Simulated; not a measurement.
# Se2Nd2, r2SCAN: a self-consistent calculation at fixed positions

Program: an electronic-structure code (development build), plane waves with its own PAW datasets. The cell matches entry 1539309 of the Crystallography Open Database, at 1.047 times its volume per atom.

## Input

Lengths are in Å, energies in eV and positions fractional. Keys for the starting density, mixing and convergence are left out.

```yaml
crystal:
  lattice:
    - [0.0, 3.00030911, 3.00030911]
    - [6.00061822, 0.0, 6.00061822]
    - [3.00030911, 3.00030911, 0.0]
  atoms:
    - { symbol: Se, position: [0.5, 0.25, 0.5] }
    - { symbol: Se, position: [0.5, 0.75, 0.5] }
    - { symbol: Nd, position: [0.0, 0.0, 0.0], spin: 3.0 }
    - { symbol: Nd, position: [0.0, 0.5, 0.0], spin: 3.0 }
kpoints:
  mp_grid: { grid: [5, 3, 5], shift: [0.5, 0.5, 0.5] }
magnetization:
  spin_polarized: true
scf:
  occupations: { method: gaussian, width: 0.0181 }
hamiltonian:
  pseudopotentials: { kind: paw }
  xc: r2scan
basis:
  ecutwfc: 500
```

## Result

- Free energy: -25656.1323 eV per cell, -6414.0331 eV per atom (its zero depends on the PAW datasets)
- Energy extrapolated to zero smearing: -25656.1318 eV per cell
- Valence electrons: 60
- k-points at the start of the run: 38 (the crystal's symmetry wasn't imposed)
- Spin: collinear
- Total spin moment of the cell: about 7.4 μB

Electrons near each atom are the smooth valence density's integral over a sphere (radii in Å: Se 1.40, Nd 1.40). The spheres may overlap, only waves up to 11 Å⁻¹ are summed, and the values aren't ionic charges. The spin moments are the program's own, from other spheres that don't overlap.

| Atom | Electrons | Spin moment, μB |
|---|---|---|
| Se 1 | 15.26 | -0.04 |
| Se 2 | 15.26 | -0.04 |
| Nd 3 | 11.60 | 3.53 |
| Nd 4 | 11.60 | 3.53 |

Long-wave Fourier components of the smooth valence density, as its integral over the cell times exp(-iG·r), in electrons:

| h k l | d, Å | Re | Im |
|---|---|---|---|
| 0 0 1 | 3.465 | -8.31 | 0.00 |
| 0 2 0 | 3.465 | -8.32 | 0.00 |
| 1 0 0 | 3.465 | -8.31 | 0.00 |
| 1 2 1 | 3.465 | -8.32 | 0.00 |
| 0 2 1 | 3.000 | 35.2 | 0.00 |
| 1 0 1 | 3.000 | 35.2 | 0.00 |
| 1 2 0 | 3.000 | 35.2 | 0.00 |
| 1 4 1 | 2.122 | 24.0 | 0.00 |
| 2 2 1 | 2.122 | 24.0 | 0.00 |
| 0 2 -1 | 2.122 | 24.0 | 0.00 |
| 1 0 -1 | 2.122 | 24.0 | 0.00 |
| 1 2 2 | 2.122 | 24.0 | 0.00 |
| 1 -2 0 | 2.122 | 24.0 | 0.00 |
| 0 2 2 | 1.809 | -8.90 | 0.00 |

This state isn't known to be the ground state. An open f shell has many self-consistent states, and a run often ends in a higher one.
